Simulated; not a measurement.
# Br8Pa2, PBE with spin-orbit coupling: a self-consistent calculation at fixed positions

Program: an electronic-structure code (development build), plane waves with its own PAW datasets. The cell is strained, with displaced atoms. It was generated, and needn't be a real material.

## Input

Lengths are in Å, energies in eV and positions fractional. Keys for the starting density, mixing and convergence are left out.

```yaml
crystal:
  lattice:
    - [-4.270163, 4.432887, 3.94987]
    - [4.260179, -4.360941, 3.859012]
    - [4.387337, 4.478114, -3.870084]
  atoms:
    - { symbol: Br, position: [0.403457, 0.835372, 0.556166] }
    - { symbol: Br, position: [0.694695, 0.673275, 0.419493] }
    - { symbol: Br, position: [0.762945, 0.81769, 0.969458] }
    - { symbol: Br, position: [0.849278, 0.340613, 0.048605] }
    - { symbol: Br, position: [0.64309, 0.214967, 0.446563] }
    - { symbol: Br, position: [0.1781, 0.665718, 0.940239] }
    - { symbol: Br, position: [0.246185, 0.234939, 0.055182] }
    - { symbol: Br, position: [0.209837, 0.248204, 0.547944] }
    - { symbol: Pa, position: [0.124316, 0.868067, 0.240086] }
    - { symbol: Pa, position: [0.902964, 0.114375, 0.69608] }
kpoints:
  mp_grid: { grid: [3, 3, 3], shift: [0.0, 0.0, 0.0] }
magnetization:
  noncollinear: true
  spin_orbit: true
scf:
  occupations: { method: gaussian, width: 0.0157 }
hamiltonian:
  pseudopotentials: { kind: paw_fr }
  xc: pbe
basis:
  ecutwfc: 420
```

## Result

- Free energy: -49733.4354 eV per cell, -4973.3435 eV per atom (its zero depends on the PAW datasets)
- Energy extrapolated to zero smearing: -49733.4335 eV per cell
- Valence electrons: 82
- k-points at the start of the run: 14
- Spin: spinor wavefunctions, with every site's spin moment under 0.01 μB

Electrons near each atom are the smooth valence density's integral over a sphere (radii in Å: Br 1.40, Pa 1.40). The spheres may overlap, only waves up to 11 Å⁻¹ are summed, and the values aren't ionic charges.

| Atom | Electrons |
|---|---|
| Br 1 | 6.17 |
| Br 2 | 6.16 |
| Br 3 | 6.16 |
| Br 4 | 6.14 |
| Br 5 | 6.16 |
| Br 6 | 6.28 |
| Br 7 | 6.17 |
| Br 8 | 6.26 |
| Pa 9 | 9.81 |
| Pa 10 | 9.76 |

Long-wave Fourier components of the smooth valence density, as its integral over the cell times exp(-iG·r), in electrons:

| h k l | d, Å | Re | Im |
|---|---|---|---|
| 0 0 1 | 6.288 | -2.02 | -2.03 |
| 1 -1 0 | 6.122 | 2.42 | 2.43 |
| 1 0 0 | 5.925 | 12.3 | -0.62 |
| 0 1 -1 | 5.819 | -13.7 | 1.51 |
| 1 0 -1 | 5.803 | 16.5 | -4.34 |
| 0 1 0 | 5.786 | 12.1 | -0.87 |
| 1 -1 1 | 4.454 | -18.2 | -1.60 |
| 1 -1 -1 | 4.323 | 15.6 | -1.68 |
| 1 1 -1 | 3.904 | -1.53 | 5.78 |
| 1 0 1 | 3.584 | 4.99 | -1.08 |
| 0 1 -2 | 3.541 | 2.31 | 2.45 |
| 2 -1 0 | 3.526 | -3.30 | 1.47 |
| 0 1 1 | 3.518 | 0.41 | 3.94 |
| 1 0 -2 | 3.503 | -2.56 | 6.47 |

A later search on this cell and these settings reached a state 28 meV per atom lower, so the state above isn't the ground state.
